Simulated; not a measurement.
# Hg2Tl2, PBE: a self-consistent calculation at fixed positions

Program: an electronic-structure code (development build), plane waves with its own PAW datasets. The cell is a slab in vacuum. It was generated, and needn't be a real material.

## Input

Lengths are in Å, energies in eV and positions fractional. Keys for the starting density, mixing and convergence are left out.

```yaml
crystal:
  lattice:
    - [5.489737, 0.0, 0.0]
    - [-2.742287, -4.839186, 0.0]
    - [0.0, 0.0, 20.33009108]
  atoms:
    - { symbol: Hg, position: [0.903859, 0.076577, 0.41809946] }
    - { symbol: Hg, position: [0.588557, 0.414452, 0.5275416] }
    - { symbol: Tl, position: [0.249515, 0.757556, 0.47138211] }
    - { symbol: Tl, position: [0.913211, 0.098495, 0.58190055] }
kpoints:
  mp_grid: { grid: [4, 4, 1], shift: [0.0, 0.5, 0.0] }
magnetization:
  spin_polarized: false
scf:
  occupations: { method: fermi_dirac }
  lower_state_search: "off"
hamiltonian:
  pseudopotentials: { kind: paw }
  xc: pbe
efield:
  axis: 3
  dipole_correction: true
basis:
  ecutwfc: 420
```

## Result

- Free energy: -50514.3165 eV per cell, -12628.5791 eV per atom (its zero depends on the PAW datasets)
- Energy extrapolated to zero smearing: -50514.2560 eV per cell
- Valence electrons: 66
- k-points at the start of the run: 8
- Spin: not polarised

Electrons near each atom are the smooth valence density's integral over a sphere (radii in Å: Hg 1.40, Tl 1.40). The spheres may overlap, only waves up to 11 Å⁻¹ are summed, and the values aren't ionic charges.

| Atom | Electrons |
|---|---|
| Hg 1 | 18.48 |
| Hg 2 | 18.49 |
| Tl 3 | 11.17 |
| Tl 4 | 11.15 |

Long-wave Fourier components of the smooth valence density, as its integral over the cell times exp(-iG·r), in electrons:

| h k l | d, Å | Re | Im |
|---|---|---|---|
| 0 0 1 | 20.330 | -60.4 | -2.34 |
| 0 0 2 | 10.165 | 45.5 | 3.74 |
| 0 0 3 | 6.777 | -26.2 | -3.59 |
| 0 0 4 | 5.082 | 7.94 | 1.78 |
| 0 1 0 | 4.839 | 8.91 | -11.9 |
| 1 0 0 | 4.776 | 7.94 | 13.2 |
| 1 -1 0 | 4.774 | 9.22 | 8.39 |
| 0 1 1 | 4.708 | -3.87 | 4.38 |
| 0 1 -1 | 4.708 | -8.37 | 15.8 |
| 1 0 1 | 4.650 | -6.38 | -16.1 |
| 1 0 -1 | 4.650 | -4.12 | -6.39 |
| 1 -1 1 | 4.648 | -2.64 | -4.35 |
| 1 -1 -1 | 4.648 | -12.8 | -6.66 |
| 0 1 2 | 4.369 | -5.61 | 4.83 |

This state isn't known to be the ground state.
